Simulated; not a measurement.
# Ag2Cs2S4, PBE: a self-consistent calculation at fixed positions

Program: an electronic-structure code (development build), plane waves with its own PAW datasets. The cell is a known structure type with other elements put in, then strained and with its atoms displaced. It was generated, and needn't be a real material.

## Input

Lengths are in Å, energies in eV and positions fractional. Keys for the starting density, mixing and convergence are left out.

```yaml
crystal:
  lattice:
    - [3.817043, 6.172258, -0.022454]
    - [3.690636, -6.095402, -0.039186]
    - [2.377126, 0.016428, -5.605327]
  atoms:
    - { symbol: Ag, position: [0.994044, 0.000932, 0.750475] }
    - { symbol: Ag, position: [0.006893, 0.004829, 0.233251] }
    - { symbol: Cs, position: [0.329193, 0.629789, 0.742654] }
    - { symbol: Cs, position: [0.637116, 0.340506, 0.252657] }
    - { symbol: S, position: [0.290331, 0.080518, 0.90081] }
    - { symbol: S, position: [0.916974, 0.723477, 0.587033] }
    - { symbol: S, position: [0.712909, 0.903225, 0.111262] }
    - { symbol: S, position: [0.07117, 0.27162, 0.404365] }
kpoints:
  mp_grid: { grid: [3, 3, 3], shift: [0.5, 0.5, 0.5] }
magnetization:
  spin_polarized: false
scf:
  occupations: { method: fermi_dirac }
  lower_state_search: "off"
hamiltonian:
  pseudopotentials: { kind: paw }
  xc: pbe
basis:
  ecutwfc: 420
```

## Result

- Free energy: -30132.2773 eV per cell, -3766.5347 eV per atom (its zero depends on the PAW datasets)
- Energy extrapolated to zero smearing: -30132.1415 eV per cell
- Valence electrons: 80
- k-points at the start of the run: 14
- Spin: not polarised

Electrons near each atom are the smooth valence density's integral over a sphere (radii in Å: Ag 1.40, Cs 1.40, S 1.32). The spheres may overlap, only waves up to 11 Å⁻¹ are summed, and the values aren't ionic charges.

| Atom | Electrons |
|---|---|
| Ag 1 | 18.39 |
| Ag 2 | 18.49 |
| Cs 3 | 6.68 |
| Cs 4 | 6.68 |
| S 5 | 5.29 |
| S 6 | 5.31 |
| S 7 | 5.33 |
| S 8 | 5.36 |

Long-wave Fourier components of the smooth valence density, as its integral over the cell times exp(-iG·r), in electrons:

| h k l | d, Å | Re | Im |
|---|---|---|---|
| 1 -1 0 | 6.133 | 36.3 | 0.33 |
| 1 0 0 | 6.057 | 32.7 | -0.55 |
| 0 1 0 | 5.954 | 32.6 | -0.95 |
| 0 0 1 | 5.586 | 0.92 | -0.40 |
| 1 0 1 | 5.083 | 4.76 | 0.44 |
| 0 1 1 | 5.033 | -2.10 | -0.94 |
| 1 -1 -1 | 4.136 | 2.85 | -0.04 |
| 1 -1 1 | 4.123 | 0.07 | -0.72 |
| 1 1 1 | 3.651 | -1.23 | -0.10 |
| 2 -1 0 | 3.547 | 33.4 | 2.03 |
| 1 0 -1 | 3.537 | -12.4 | -0.92 |
| 0 1 -1 | 3.513 | 14.9 | 0.50 |
| 1 -2 0 | 3.485 | 33.1 | -0.26 |
| 1 1 0 | 3.443 | 26.4 | 0.56 |

This state isn't known to be the ground state.
